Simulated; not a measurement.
# Ir4P4Fe4, a composed functional: a self-consistent calculation at fixed positions

Program: an electronic-structure code (development build), plane waves with its own PAW datasets. The cell is a known structure type with other elements put in, then strained and with its atoms displaced. It was generated, and needn't be a real material.

## Input

Lengths are in Å, energies in eV and positions fractional. Keys for the starting density, mixing and convergence are left out.

```yaml
crystal:
  lattice:
    - [5.928343, 0.136434, -0.053017]
    - [0.136434, 5.810446, 0.091673]
    - [-0.053017, 0.091673, 6.065025]
  atoms:
    - { symbol: Ir, position: [0.030861, 0.99381, 0.972971] }
    - { symbol: Ir, position: [0.478513, 0.979862, 0.491087] }
    - { symbol: Ir, position: [0.483276, 0.480724, 0.005785] }
    - { symbol: Ir, position: [0.988677, 0.472811, 0.510907] }
    - { symbol: P, position: [0.353418, 0.410394, 0.35073] }
    - { symbol: P, position: [0.113365, 0.591423, 0.873894] }
    - { symbol: P, position: [0.867849, 0.155556, 0.651872] }
    - { symbol: P, position: [0.647502, 0.885676, 0.111967] }
    - { symbol: Fe, position: [0.654827, 0.605027, 0.643802] }
    - { symbol: Fe, position: [0.895895, 0.389565, 0.123158] }
    - { symbol: Fe, position: [0.132746, 0.825269, 0.394662] }
    - { symbol: Fe, position: [0.405331, 0.114533, 0.89656] }
kpoints:
  mp_grid: { grid: [3, 3, 3], shift: [0.0, 0.5, 0.0] }
magnetization:
  spin_polarized: false
scf:
  occupations: { method: fermi_dirac }
  lower_state_search: "off"
hamiltonian:
  pseudopotentials: { kind: paw }
  xc:
    exchange: { pbe: { weight: 1.0, kappa: 1.014, mu: 0.1498 } }
    correlation: pbesol
basis:
  ecutwfc: 420
```

## Result

- Free energy: -68192.5879 eV per cell, -5682.7157 eV per atom (its zero depends on the PAW datasets)
- Energy extrapolated to zero smearing: -68192.2058 eV per cell
- Valence electrons: 152
- k-points at the start of the run: 14
- Spin: not polarised

Electrons near each atom are the smooth valence density's integral over a sphere (radii in Å: Ir 1.40, P 1.39, Fe 1.40). The spheres may overlap, only waves up to 11 Å⁻¹ are summed, and the values aren't ionic charges.

| Atom | Electrons |
|---|---|
| Ir 1 | 16.03 |
| Ir 2 | 15.82 |
| Ir 3 | 16.17 |
| Ir 4 | 16.46 |
| P 5 | 4.60 |
| P 6 | 4.70 |
| P 7 | 4.80 |
| P 8 | 4.40 |
| Fe 9 | 15.66 |
| Fe 10 | 15.57 |
| Fe 11 | 15.59 |
| Fe 12 | 15.81 |

Long-wave Fourier components of the smooth valence density, as its integral over the cell times exp(-iG·r), in electrons:

| h k l | d, Å | Re | Im |
|---|---|---|---|
| 0 0 1 | 6.062 | 2.52 | 3.55 |
| 1 0 0 | 5.923 | 1.80 | -3.04 |
| 0 1 0 | 5.804 | -6.25 | 0.53 |
| 1 0 -1 | 4.277 | 1.19 | 13.8 |
| 0 1 1 | 4.260 | 3.84 | -20.6 |
| 1 1 0 | 4.246 | -4.35 | -20.7 |
| 1 0 1 | 4.197 | -8.90 | -17.0 |
| 0 1 -1 | 4.128 | 1.52 | -25.4 |
| 1 -1 0 | 4.051 | -9.47 | -23.5 |
| 1 1 1 | 3.494 | 23.2 | -4.40 |
| 1 1 -1 | 3.462 | 16.0 | 14.3 |
| 1 -1 -1 | 3.424 | 22.8 | -17.3 |
| 1 -1 1 | 3.315 | 29.6 | 14.7 |
| 0 0 2 | 3.031 | 42.1 | 1.90 |

This state isn't known to be the ground state.
